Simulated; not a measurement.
# CaCrO2, LDA with spin-orbit coupling: a self-consistent calculation at fixed positions

Program: an electronic-structure code (development build), plane waves with its own PAW datasets. The cell is a known structure type with other elements put in, then strained and with its atoms displaced. It was generated, and needn't be a real material.

## Input

Lengths are in Å, energies in eV and positions fractional. Keys for the starting density, mixing and convergence are left out.

```yaml
crystal:
  lattice:
    - [3.932756, 0.020382, -0.001471]
    - [0.020382, 3.886862, 0.010818]
    - [-0.001212, 0.008914, 3.180325]
  atoms:
    - { symbol: Ca, position: [0.507704, 0.49441, 0.504336] }
    - { symbol: Cr, position: [0.009263, 0.987313, 0.996376], spin: 3, spin_axis: [-0.00038, 0.0028, 1.0] }
    - { symbol: O, position: [0.008803, 0.494541, 0.035499] }
    - { symbol: O, position: [0.515915, 0.999131, 0.974685] }
kpoints:
  mp_grid: { grid: [5, 5, 6], shift: [0.5, 0.0, 0.0] }
magnetization:
  noncollinear: true
  spin_orbit: true
scf:
  occupations: { method: fermi_dirac }
hamiltonian:
  pseudopotentials: { kind: paw_fr }
  xc: lda
basis:
  ecutwfc: 420
```

## Result

- Free energy: -6210.0289 eV per cell, -1552.5072 eV per atom (its zero depends on the PAW datasets)
- Energy extrapolated to zero smearing: -6209.9853 eV per cell
- Valence electrons: 36
- k-points at the start of the run: 150
- Spin: spinor wavefunctions
- Total spin moment of the cell: about (0.0, 0.0, 2.8) μB

Electrons near each atom are the smooth valence density's integral over a sphere (radii in Å: Ca 1.40, Cr 1.40, O 0.95). The spheres may overlap, only waves up to 11 Å⁻¹ are summed, and the values aren't ionic charges. The spin moments are the program's own, under a smooth weight round each atom that overlaps its neighbours', so an atom can show some of a neighbour's spin and they needn't add up to the total.

| Atom | Electrons | Spin moment (x, y, z), μB |
|---|---|---|
| Ca 1 | 8.60 | 0.00, 0.00, 0.03 |
| Cr 2 | 13.93 | 0.00, 0.01, 2.32 |
| O 3 | 5.69 | 0.00, 0.00, 0.30 |
| O 4 | 5.68 | 0.00, 0.00, 0.28 |

Long-wave Fourier components of the smooth valence density, as its integral over the cell times exp(-iG·r), in electrons:

| h k l | d, Å | Re | Im |
|---|---|---|---|
| 1 0 0 | 3.933 | 3.99 | -0.07 |
| 0 1 0 | 3.887 | 3.95 | 0.47 |
| 0 0 1 | 3.180 | 12.8 | 0.09 |
| 1 1 0 | 2.779 | 5.67 | 0.63 |
| 1 -1 0 | 2.750 | 5.55 | -0.83 |
| 1 0 -1 | 2.474 | 12.8 | 0.89 |
| 1 0 1 | 2.472 | 12.6 | -1.93 |
| 0 1 1 | 2.468 | 12.7 | 2.22 |
| 0 1 -1 | 2.455 | 12.7 | -0.82 |
| 1 1 1 | 2.096 | -3.18 | 1.04 |
| 1 1 -1 | 2.089 | -3.08 | 0.11 |
| 1 -1 -1 | 2.085 | -3.18 | -0.48 |
| 1 -1 1 | 2.076 | -3.07 | 0.42 |
| 2 0 0 | 1.966 | 15.8 | -2.01 |

This state isn't known to be the ground state.
